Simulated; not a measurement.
# CdTiO3, PBE: a self-consistent calculation at fixed positions

Program: an electronic-structure code (development build), plane waves with its own PAW datasets. The cell matches entry 1010902 of the Crystallography Open Database, at 1.000 times its volume per atom.

## Input

Lengths are in Å, energies in eV and positions fractional. Keys for the starting density, mixing and convergence are left out.

```yaml
crystal:
  lattice:
    - [3.749456, 0.0, 0.0]
    - [0.0, 3.749456, 0.0]
    - [0.0, 0.0, 3.749456]
  atoms:
    - { symbol: Cd, position: [0.0, 0.0, 0.0] }
    - { symbol: Ti, position: [0.5, 0.5, 0.5] }
    - { symbol: O, position: [0.0, 0.0, 0.5] }
    - { symbol: O, position: [0.5, 0.0, 0.0] }
    - { symbol: O, position: [0.0, 0.5, 0.0] }
kpoints:
  mp_grid: { grid: [5, 5, 5], shift: [0.5, 0.5, 0.5] }
magnetization:
  spin_polarized: false
scf:
  occupations: { method: fermi_dirac }
  lower_state_search: "off"
hamiltonian:
  pseudopotentials: { kind: paw }
  xc: pbe
basis:
  ecutwfc: 420
```

## Result

- Free energy: -12448.2830 eV per cell, -2489.6566 eV per atom (its zero depends on the PAW datasets)
- Energy extrapolated to zero smearing: -12448.1565 eV per cell
- Valence electrons: 50
- k-points at the start of the run: 10
- Spin: not polarised

Electrons near each atom are the smooth valence density's integral over a sphere (radii in Å: Cd 1.40, Ti 1.40, O 0.95). The spheres may overlap, only waves up to 11 Å⁻¹ are summed, and the values aren't ionic charges.

| Atom | Electrons |
|---|---|
| Cd 1 | 20.93 |
| Ti 2 | 10.28 |
| O 3 | 5.79 |
| O 4 | 5.79 |
| O 5 | 5.79 |

Long-wave Fourier components of the smooth valence density, as the integral over the cell of the density times exp(-iG·r), in electrons:

| h k l | d, Å | Re | Im |
|---|---|---|---|
| 0 0 1 | 3.749 | 11.9 | 0.00 |
| 0 1 0 | 3.749 | 11.9 | 0.00 |
| 1 0 0 | 3.749 | 11.9 | 0.00 |
| 0 1 1 | 2.651 | 14.6 | 0.00 |
| 0 1 -1 | 2.651 | 14.6 | 0.00 |
| 1 0 1 | 2.651 | 14.6 | 0.00 |
| 1 0 -1 | 2.651 | 14.6 | 0.00 |
| 1 1 0 | 2.651 | 14.6 | 0.00 |
| 1 -1 0 | 2.651 | 14.6 | 0.00 |
| 1 1 1 | 2.165 | -5.25 | 0.00 |
| 1 1 -1 | 2.165 | -5.25 | 0.00 |
| 1 -1 1 | 2.165 | -5.25 | 0.00 |
| 1 -1 -1 | 2.165 | -5.25 | 0.00 |
| 0 0 2 | 1.875 | 21.3 | 0.00 |

This state isn't known to be the ground state.
